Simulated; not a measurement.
# Ga2O6Er2, r2SCAN: a self-consistent calculation at fixed positions

Program: an electronic-structure code (development build), plane waves with its own PAW datasets. The cell is a known structure type with other elements put in, at an estimated volume. It was generated, and needn't be a real material.

## Input

Lengths are in Å, energies in eV and positions fractional. Keys for the starting density, mixing and convergence are left out.

```yaml
crystal:
  lattice:
    - [2.676593, 1.545334, 4.324348]
    - [-2.676593, 1.545334, 4.324348]
    - [0.0, -3.090659, 4.324348]
  atoms:
    - { symbol: Ga, position: [0.0, 0.0, 0.0] }
    - { symbol: Ga, position: [0.5, 0.5, 0.5] }
    - { symbol: O, position: [0.8048, 0.6952, 0.25] }
    - { symbol: O, position: [0.25, 0.8048, 0.6952] }
    - { symbol: O, position: [0.6952, 0.25, 0.8048] }
    - { symbol: O, position: [0.1952, 0.3048, 0.75] }
    - { symbol: O, position: [0.75, 0.1952, 0.3048] }
    - { symbol: O, position: [0.3048, 0.75, 0.1952] }
    - { symbol: Er, position: [0.25, 0.25, 0.25] }
    - { symbol: Er, position: [0.75, 0.75, 0.75] }
kpoints:
  mp_grid: { grid: [4, 4, 4], shift: [0.5, 0.5, 0.5] }
magnetization:
  spin_polarized: false
scf:
  occupations: { method: fermi_dirac }
  lower_state_search: standard
hamiltonian:
  pseudopotentials: { kind: paw }
  xc: r2scan
basis:
  ecutwfc: 500
```

## Result

- Free energy: -35196.0718 eV per cell, -3519.6072 eV per atom (its zero depends on the PAW datasets)
- Energy extrapolated to zero smearing: -35195.6963 eV per cell
- Valence electrons: 106
- k-points at the start of the run: 32 (the crystal's symmetry wasn't imposed)
- Spin: not polarised

Electrons near each atom are the smooth valence density's integral over a sphere (radii in Å: Ga 1.40, O 0.95, Er 1.40). The spheres may overlap, only waves up to 11 Å⁻¹ are summed, and the values aren't ionic charges.

| Atom | Electrons |
|---|---|
| Ga 1 | 13.66 |
| Ga 2 | 13.66 |
| O 3 | 5.80 |
| O 4 | 5.80 |
| O 5 | 5.80 |
| O 6 | 5.80 |
| O 7 | 5.80 |
| O 8 | 5.80 |
| Er 9 | 19.78 |
| Er 10 | 19.78 |

Long-wave Fourier components of the smooth valence density, as the integral over the cell of the density times exp(-iG·r), in electrons:

| h k l | d, Å | Re | Im |
|---|---|---|---|
| 1 1 0 | 3.772 | -3.75 | 0.00 |
| 1 0 1 | 3.772 | -3.75 | 0.00 |
| 0 1 1 | 3.772 | -3.75 | 0.00 |
| 1 -1 0 | 2.677 | 34.3 | 0.00 |
| 0 1 -1 | 2.677 | 34.3 | 0.00 |
| 1 0 -1 | 2.677 | 34.3 | 0.00 |
| 2 1 1 | 2.658 | 36.1 | 0.00 |
| 1 2 1 | 2.658 | 36.1 | 0.00 |
| 1 1 2 | 2.658 | 36.1 | 0.00 |
| 1 2 0 | 2.276 | 9.52 | 0.00 |
| 2 1 0 | 2.276 | -9.52 | 0.00 |
| 2 0 1 | 2.276 | 9.52 | 0.00 |
| 0 2 1 | 2.276 | -9.52 | 0.00 |
| 1 0 2 | 2.276 | -9.52 | 0.00 |

This state isn't known to be the ground state. Spin polarisation was switched off, and a magnetic state may lie much lower.
